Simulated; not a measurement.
# S4Mo8, r2SCAN: a self-consistent calculation at fixed positions

Program: an electronic-structure code (development build), plane waves with its own PAW datasets. The cell is a known structure type with other elements put in, at an estimated volume. It was generated, and needn't be a real material.

## Input

Lengths are in Å, energies in eV and positions fractional. Keys for the starting density, mixing and convergence are left out.

```yaml
crystal:
  lattice:
    - [0.0, 3.28736366, 0.0]
    - [6.72074732, -1.64368183, 0.0]
    - [0.27389215, 0.0, -8.91355999]
  atoms:
    - { symbol: S, position: [0.141, 0.282, 0.1373] }
    - { symbol: S, position: [0.859, 0.718, 0.8627] }
    - { symbol: Mo, position: [0.0839, 0.1678, 0.6012] }
    - { symbol: Mo, position: [0.9161, 0.8322, 0.3988] }
    - { symbol: Mo, position: [0.4127, 0.8254, 0.6509] }
    - { symbol: Mo, position: [0.5873, 0.1746, 0.3491] }
    - { symbol: Mo, position: [0.2568, 0.5136, 0.3772] }
    - { symbol: Mo, position: [0.7432, 0.4864, 0.6228] }
    - { symbol: Mo, position: [0.2155, 0.431, 0.8749] }
    - { symbol: Mo, position: [0.7845, 0.569, 0.1251] }
    - { symbol: S, position: [0.4253, 0.8506, 0.1843] }
    - { symbol: S, position: [0.5747, 0.1494, 0.8157] }
kpoints:
  mp_grid: { grid: [6, 3, 2], shift: [0.5, 0.5, 0.5] }
magnetization:
  spin_polarized: false
scf:
  occupations: { method: fermi_dirac }
  lower_state_search: "off"
hamiltonian:
  pseudopotentials: { kind: paw }
  xc: r2scan
basis:
  ecutwfc: 500
```

## Result

- Free energy: -43367.0004 eV per cell, -3613.9167 eV per atom (its zero depends on the PAW datasets)
- Energy extrapolated to zero smearing: -43366.8622 eV per cell
- Valence electrons: 136
- k-points at the start of the run: 18
- Spin: not polarised

Electrons near each atom are the smooth valence density's integral over a sphere (radii in Å: S 1.32, Mo 1.40). The spheres may overlap, only waves up to 11 Å⁻¹ are summed, and the values aren't ionic charges.

| Atom | Electrons |
|---|---|
| S 1 | 5.56 |
| S 2 | 5.56 |
| Mo 3 | 12.80 |
| Mo 4 | 12.80 |
| Mo 5 | 12.64 |
| Mo 6 | 12.64 |
| Mo 7 | 12.78 |
| Mo 8 | 12.78 |
| Mo 9 | 12.74 |
| Mo 10 | 12.74 |
| S 11 | 5.51 |
| S 12 | 5.51 |

Long-wave Fourier components of the smooth valence density, as its integral over the cell times exp(-iG·r), in electrons:

| h k l | d, Å | Re | Im |
|---|---|---|---|
| 0 0 1 | 8.914 | -24.9 | 0.00 |
| 0 1 0 | 6.718 | -19.4 | 0.00 |
| 0 1 1 | 5.446 | -9.05 | 0.00 |
| 0 1 -1 | 5.287 | -15.7 | 0.00 |
| 0 0 2 | 4.457 | -6.41 | 0.00 |
| 0 1 2 | 3.768 | 0.89 | 0.00 |
| 0 1 -2 | 3.662 | -6.70 | 0.00 |
| 0 2 0 | 3.359 | 1.89 | 0.00 |
| 1 0 0 | 3.193 | 1.64 | 0.00 |
| 1 -1 0 | 3.193 | 1.63 | 0.00 |
| 0 2 1 | 3.175 | -2.36 | 0.00 |
| 0 2 -1 | 3.112 | 10.7 | 0.00 |
| 1 0 1 | 3.013 | 5.96 | 0.00 |
| 1 -1 -1 | 3.013 | 5.97 | 0.00 |

This state isn't known to be the ground state.
